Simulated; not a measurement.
# V2F6Rb2, PBE +U: a self-consistent calculation at fixed positions

Program: an electronic-structure code (development build), plane waves with its own PAW datasets. The cell is a known structure type with other elements put in, at an estimated volume. It was generated, and needn't be a real material.

## Input

Lengths are in Å, energies in eV and positions fractional. Keys for the starting density, mixing and convergence are left out.

```yaml
crystal:
  lattice:
    - [4.33189089, 0.0, 0.0]
    - [0.0, 4.33189089, 0.0]
    - [0.0, 0.0, 8.66378177]
  atoms:
    - { symbol: V, position: [0.0, 0.0, 0.0], spin: 2.0 }
    - { symbol: V, position: [0.0, 0.0, 0.5], spin: -2.0 }
    - { symbol: F, position: [0.5, 0.0, 0.0] }
    - { symbol: F, position: [0.5, 0.0, 0.5] }
    - { symbol: F, position: [0.0, 0.5, 0.0] }
    - { symbol: F, position: [0.0, 0.5, 0.5] }
    - { symbol: F, position: [0.0, 0.0, 0.25] }
    - { symbol: F, position: [0.0, 0.0, 0.75] }
    - { symbol: Rb, position: [0.5, 0.5, 0.25] }
    - { symbol: Rb, position: [0.5, 0.5, 0.75] }
kpoints:
  mp_grid: { grid: [4, 4, 2], shift: [0.0, 0.0, 0.0] }
magnetization:
  spin_polarized: true
scf:
  occupations: { method: gaussian, width: 0.0158 }
hamiltonian:
  pseudopotentials: { kind: paw }
  xc: pbe
  hubbard:
    sites: [{ species: V, l: d, u_eff: 3.41 }]
    projectors: all-electron-ortho-atomic
basis:
  ecutwfc: 420
```

## Result

- Free energy: -17217.5237 eV per cell, -1721.7524 eV per atom (its zero depends on the PAW datasets)
- Energy extrapolated to zero smearing: -17217.5237 eV per cell
- Valence electrons: 86
- k-points at the start of the run: 12
- Spin: collinear
- Total spin moment of the cell: about 0.0 μB

Electrons near each atom are the smooth valence density's integral over a sphere (radii in Å: V 1.40, F 0.96, Rb 1.40). The spheres may overlap, only waves up to 11 Å⁻¹ are summed, and the values aren't ionic charges. The spin moments are the program's own, from other spheres that don't overlap.

| Atom | Electrons | Spin moment, μB |
|---|---|---|
| V 1 | 11.90 | 2.33 |
| V 2 | 11.90 | -2.33 |
| F 3 | 6.71 | 0.01 |
| F 4 | 6.71 | -0.01 |
| F 5 | 6.71 | 0.01 |
| F 6 | 6.71 | -0.01 |
| F 7 | 6.71 | 0.00 |
| F 8 | 6.71 | 0.00 |
| Rb 9 | 7.46 | 0.00 |
| Rb 10 | 7.46 | 0.00 |

Long-wave Fourier components of the smooth valence density, as its integral over the cell times exp(-iG·r), in electrons:

| h k l | d, Å | Re | Im |
|---|---|---|---|
| 0 1 0 | 4.332 | 20.9 | 0.00 |
| 1 0 0 | 4.332 | 20.9 | 0.00 |
| 0 0 2 | 4.332 | 20.9 | 0.00 |
| 1 1 0 | 3.063 | 14.3 | 0.00 |
| 1 -1 0 | 3.063 | 14.3 | 0.00 |
| 0 1 2 | 3.063 | 14.3 | 0.00 |
| 0 1 -2 | 3.063 | 14.3 | 0.00 |
| 1 0 2 | 3.063 | 14.3 | 0.00 |
| 1 0 -2 | 3.063 | 14.3 | 0.00 |
| 1 1 2 | 2.501 | -21.2 | 0.00 |
| 1 1 -2 | 2.501 | -21.2 | 0.00 |
| 1 -1 2 | 2.501 | -21.2 | 0.00 |
| 1 -1 -2 | 2.501 | -21.2 | 0.00 |
| 0 2 0 | 2.166 | 43.4 | 0.00 |

This state isn't known to be the ground state.
